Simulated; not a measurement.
# Ni4O8H8, PBE +U: a self-consistent calculation at fixed positions

Program: an electronic-structure code (development build), plane waves with its own PAW datasets. The cell is strained, with displaced atoms. It was generated, and needn't be a real material.

## Input

Lengths are in Å, energies in eV and positions fractional. Keys for the starting density, mixing and convergence are left out.

```yaml
crystal:
  lattice:
    - [4.624361, 2.933354, -0.154545]
    - [-3.004351, 5.730645, 0.095598]
    - [-0.149034, -0.004741, 4.460898]
  atoms:
    - { symbol: Ni, position: [0.994132, 0.999322, 0.01738], spin: 2.0 }
    - { symbol: Ni, position: [0.007923, 0.491493, 0.994654], spin: -2.0 }
    - { symbol: Ni, position: [0.507755, 0.257171, 0.001676], spin: 2.0 }
    - { symbol: Ni, position: [0.483218, 0.761785, 0.984815], spin: -2.0 }
    - { symbol: O, position: [0.174318, 0.242786, 0.20405] }
    - { symbol: O, position: [0.159424, 0.734361, 0.24394] }
    - { symbol: O, position: [0.66739, 0.997005, 0.209218] }
    - { symbol: O, position: [0.699512, 0.502287, 0.228071] }
    - { symbol: O, position: [0.334944, 0.489751, 0.772792] }
    - { symbol: O, position: [0.337398, 0.011626, 0.771367] }
    - { symbol: O, position: [0.844369, 0.242367, 0.785333] }
    - { symbol: O, position: [0.813072, 0.726941, 0.78855] }
    - { symbol: H, position: [0.163488, 0.239606, 0.453871] }
    - { symbol: H, position: [0.165955, 0.761162, 0.473693] }
    - { symbol: H, position: [0.677265, 0.998049, 0.475434] }
    - { symbol: H, position: [0.663911, 0.495239, 0.482571] }
    - { symbol: H, position: [0.324176, 0.507786, 0.542735] }
    - { symbol: H, position: [0.324681, 0.980444, 0.542107] }
    - { symbol: H, position: [0.846535, 0.24297, 0.538104] }
    - { symbol: H, position: [0.805065, 0.752834, 0.530784] }
kpoints:
  mp_grid: { grid: [4, 3, 4], shift: [0.5, 0.0, 0.5] }
magnetization:
  spin_polarized: true
scf:
  occupations: { method: fermi_dirac }
hamiltonian:
  pseudopotentials: { kind: paw }
  xc: pbe
  hubbard:
    projectors: all-electron-ortho-atomic
    sites: [{ species: Ni, l: d, u_eff: 4.88 }]
basis:
  ecutwfc: 420
```

## Result

- Free energy: -28015.3532 eV per cell, -1400.7677 eV per atom (its zero depends on the PAW datasets)
- Energy extrapolated to zero smearing: -28015.3532 eV per cell
- Valence electrons: 128
- k-points at the start of the run: 24
- Spin: collinear
- Total spin moment of the cell: about 0.0 μB

Electrons near each atom are the smooth valence density's integral over a sphere (radii in Å: Ni 1.38, O 0.95, H 0.66). The spheres may overlap, only waves up to 11 Å⁻¹ are summed, and the values aren't ionic charges. The spin moments are the program's own, from other spheres that don't overlap.

| Atom | Electrons | Spin moment, μB |
|---|---|---|
| Ni 1 | 17.54 | 1.65 |
| Ni 2 | 17.74 | -1.66 |
| Ni 3 | 17.59 | 1.66 |
| Ni 4 | 17.49 | -1.66 |
| O 5 | 5.76 | 0.02 |
| O 6 | 5.79 | -0.01 |
| O 7 | 5.71 | 0.03 |
| O 8 | 5.69 | -0.01 |
| O 9 | 5.83 | -0.02 |
| O 10 | 5.80 | 0.01 |
| O 11 | 5.77 | 0.02 |
| O 12 | 5.72 | -0.02 |
| H 13 | 0.75 | 0.00 |
| H 14 | 0.88 | 0.00 |
| H 15 | 0.66 | 0.00 |
| H 16 | 0.69 | 0.00 |
| H 17 | 0.91 | 0.00 |
| H 18 | 0.88 | 0.00 |
| H 19 | 0.77 | 0.00 |
| H 20 | 0.70 | 0.00 |

Long-wave Fourier components of the smooth valence density, as its integral over the cell times exp(-iG·r), in electrons:

| h k l | d, Å | Re | Im |
|---|---|---|---|
| 0 1 0 | 6.446 | -0.24 | -1.38 |
| 1 0 0 | 5.450 | 0.71 | -0.40 |
| 0 0 1 | 4.454 | 63.9 | 0.36 |
| 1 1 0 | 4.345 | -0.81 | -0.59 |
| 1 -1 0 | 4.000 | -2.45 | 1.51 |
| 0 1 1 | 3.724 | 0.26 | -4.21 |
| 0 1 -1 | 3.607 | 1.20 | -0.04 |
| 1 0 -1 | 3.554 | -0.31 | 3.92 |
| 1 0 1 | 3.352 | 0.86 | -3.65 |
| 0 2 0 | 3.223 | 0.36 | 1.83 |
| 1 1 -1 | 3.149 | -2.64 | 2.16 |
| 1 -1 -1 | 3.077 | 0.59 | 3.19 |
| 1 1 1 | 3.073 | 2.37 | -1.43 |
| 1 -1 1 | 2.884 | -3.71 | 1.51 |

A later search on this cell and these settings reached a state 1.2 meV per atom lower, so the state above isn't the ground state.
